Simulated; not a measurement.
# Nb6C5, r2SCAN: a self-consistent calculation at fixed positions

Program: an electronic-structure code (development build), plane waves with its own PAW datasets. The cell is a slab in vacuum. It was generated, and needn't be a real material.

## Input

Lengths are in Å, energies in eV and positions fractional. Keys for the starting density, mixing and convergence are left out.

```yaml
crystal:
  lattice:
    - [5.452659, 0.0, 0.0]
    - [2.726376, -4.715759, 0.0]
    - [0.0, 0.0, 21.09818841]
  atoms:
    - { symbol: Nb, position: [0.664384, 0.127605, 0.52488443] }
    - { symbol: Nb, position: [0.662537, 0.453039, 0.41261602] }
    - { symbol: Nb, position: [0.347982, 0.147238, 0.41009973] }
    - { symbol: Nb, position: [0.338443, 0.770946, 0.53094746] }
    - { symbol: C, position: [0.661165, 0.469989, 0.59712181] }
    - { symbol: C, position: [0.358153, 0.12847, 0.59550035] }
    - { symbol: C, position: [0.325207, 0.462207, 0.47226969] }
    - { symbol: C, position: [0.65597, 0.816271, 0.46840699] }
    - { symbol: Nb, position: [0.975198, 0.493085, 0.53712945] }
    - { symbol: Nb, position: [0.966306, 0.7999, 0.40287819] }
    - { symbol: C, position: [0.015321, 0.787521, 0.58833867] }
kpoints:
  mp_grid: { grid: [4, 4, 1], shift: [0.0, 0.0, 0.0] }
magnetization:
  spin_polarized: false
scf:
  occupations: { method: gaussian, width: 0.0189 }
  lower_state_search: "off"
hamiltonian:
  pseudopotentials: { kind: paw }
  xc: r2scan
efield:
  axis: 3
  dipole_correction: true
basis:
  ecutwfc: 500
```

## Result

- Free energy: -28628.8300 eV per cell, -2602.6209 eV per atom (its zero depends on the PAW datasets)
- Energy extrapolated to zero smearing: -28628.8289 eV per cell
- Valence electrons: 98
- k-points at the start of the run: 10
- Spin: not polarised

Electrons near each atom are the smooth valence density's integral over a sphere (radii in Å: Nb 1.40, C 1.06). The spheres may overlap, only waves up to 11 Å⁻¹ are summed, and the values aren't ionic charges.

| Atom | Electrons |
|---|---|
| Nb 1 | 11.64 |
| Nb 2 | 11.26 |
| Nb 3 | 11.40 |
| Nb 4 | 11.63 |
| C 5 | 3.43 |
| C 6 | 3.31 |
| C 7 | 4.07 |
| C 8 | 4.08 |
| Nb 9 | 11.61 |
| Nb 10 | 11.22 |
| C 11 | 3.64 |

Long-wave Fourier components of the smooth valence density, as its integral over the cell times exp(-iG·r), in electrons:

| h k l | d, Å | Re | Im |
|---|---|---|---|
| 0 0 1 | 21.098 | -87.5 | -8.23 |
| 0 0 2 | 10.549 | 60.2 | 11.6 |
| 0 0 3 | 7.033 | -27.1 | -8.14 |
| 0 0 4 | 5.274 | -0.68 | -0.75 |
| 1 1 0 | 4.721 | -3.34 | 7.28 |
| 1 0 0 | 4.721 | -5.57 | 3.79 |
| 0 1 0 | 4.716 | -4.21 | 3.28 |
| 1 1 1 | 4.607 | 5.38 | -5.50 |
| 1 1 -1 | 4.607 | 0.41 | -7.50 |
| 1 0 1 | 4.607 | 6.68 | -2.42 |
| 1 0 -1 | 4.607 | 4.19 | -4.34 |
| 0 1 1 | 4.602 | 3.37 | -3.88 |
| 0 1 -1 | 4.602 | 4.57 | -2.38 |
| 1 1 2 | 4.309 | -5.54 | 2.86 |

This state isn't known to be the ground state.
